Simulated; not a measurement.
# Pb2Fe6, a composed functional: a self-consistent calculation at fixed positions

Program: an electronic-structure code (development build), plane waves with its own PAW datasets. The cell is a known structure type with other elements put in, then strained and with its atoms displaced. It was generated, and needn't be a real material.

## Input

Lengths are in Å, energies in eV and positions fractional. Keys for the starting density, mixing and convergence are left out.

```yaml
crystal:
  lattice:
    - [4.909114, -0.003162, 0.040451]
    - [-0.003162, 4.938628, -0.032596]
    - [0.040451, -0.032596, 4.898747]
  atoms:
    - { symbol: Pb, position: [0.008272, 0.027921, 0.955071] }
    - { symbol: Pb, position: [0.426686, 0.508738, 0.471258] }
    - { symbol: Fe, position: [0.209654, 0.994418, 0.472167] }
    - { symbol: Fe, position: [0.535978, 0.734753, 0.961998] }
    - { symbol: Fe, position: [0.746488, 0.950801, 0.465968] }
    - { symbol: Fe, position: [0.49738, 0.232429, 0.020283] }
    - { symbol: Fe, position: [0.021997, 0.500613, 0.789293] }
    - { symbol: Fe, position: [0.951157, 0.445324, 0.240213] }
kpoints:
  mp_grid: { grid: [4, 4, 4], shift: [0.0, 0.5, 0.0] }
magnetization:
  spin_polarized: false
scf:
  occupations: { method: fermi_dirac }
  lower_state_search: "off"
hamiltonian:
  pseudopotentials: { kind: paw }
  xc: { exchange: rpw86, correlation: vwn5 }
basis:
  ecutwfc: 420
```

## Result

- Free energy: -51370.5104 eV per cell, -6421.3138 eV per atom (its zero depends on the PAW datasets)
- Energy extrapolated to zero smearing: -51370.1310 eV per cell
- Valence electrons: 124
- k-points at the start of the run: 32
- Spin: not polarised

Electrons near each atom are the smooth valence density's integral over a sphere (radii in Å: Pb 1.40, Fe 1.40). The spheres may overlap, only waves up to 11 Å⁻¹ are summed, and the values aren't ionic charges.

| Atom | Electrons |
|---|---|
| Pb 1 | 12.50 |
| Pb 2 | 12.41 |
| Fe 3 | 15.83 |
| Fe 4 | 15.64 |
| Fe 5 | 15.64 |
| Fe 6 | 15.73 |
| Fe 7 | 15.88 |
| Fe 8 | 15.83 |

Long-wave Fourier components of the smooth valence density, as its integral over the cell times exp(-iG·r), in electrons:

| h k l | d, Å | Re | Im |
|---|---|---|---|
| 0 1 0 | 4.938 | 0.18 | -1.19 |
| 1 0 0 | 4.909 | 3.88 | 0.31 |
| 0 0 1 | 4.898 | 4.06 | -3.21 |
| 0 1 -1 | 3.501 | -3.34 | -4.95 |
| 1 0 1 | 3.496 | -2.54 | 7.57 |
| 1 -1 0 | 3.483 | 0.33 | 6.63 |
| 1 1 0 | 3.479 | -9.57 | -4.48 |
| 0 1 1 | 3.455 | -18.1 | -8.11 |
| 1 0 -1 | 3.439 | -12.0 | 3.22 |
| 1 -1 1 | 2.867 | -10.1 | -1.54 |
| 1 1 1 | 2.840 | -8.36 | -4.90 |
| 1 1 -1 | 2.833 | -2.51 | -2.78 |
| 1 -1 -1 | 2.811 | -1.58 | -3.76 |
| 0 2 0 | 2.469 | 28.0 | 6.12 |

This state isn't known to be the ground state.
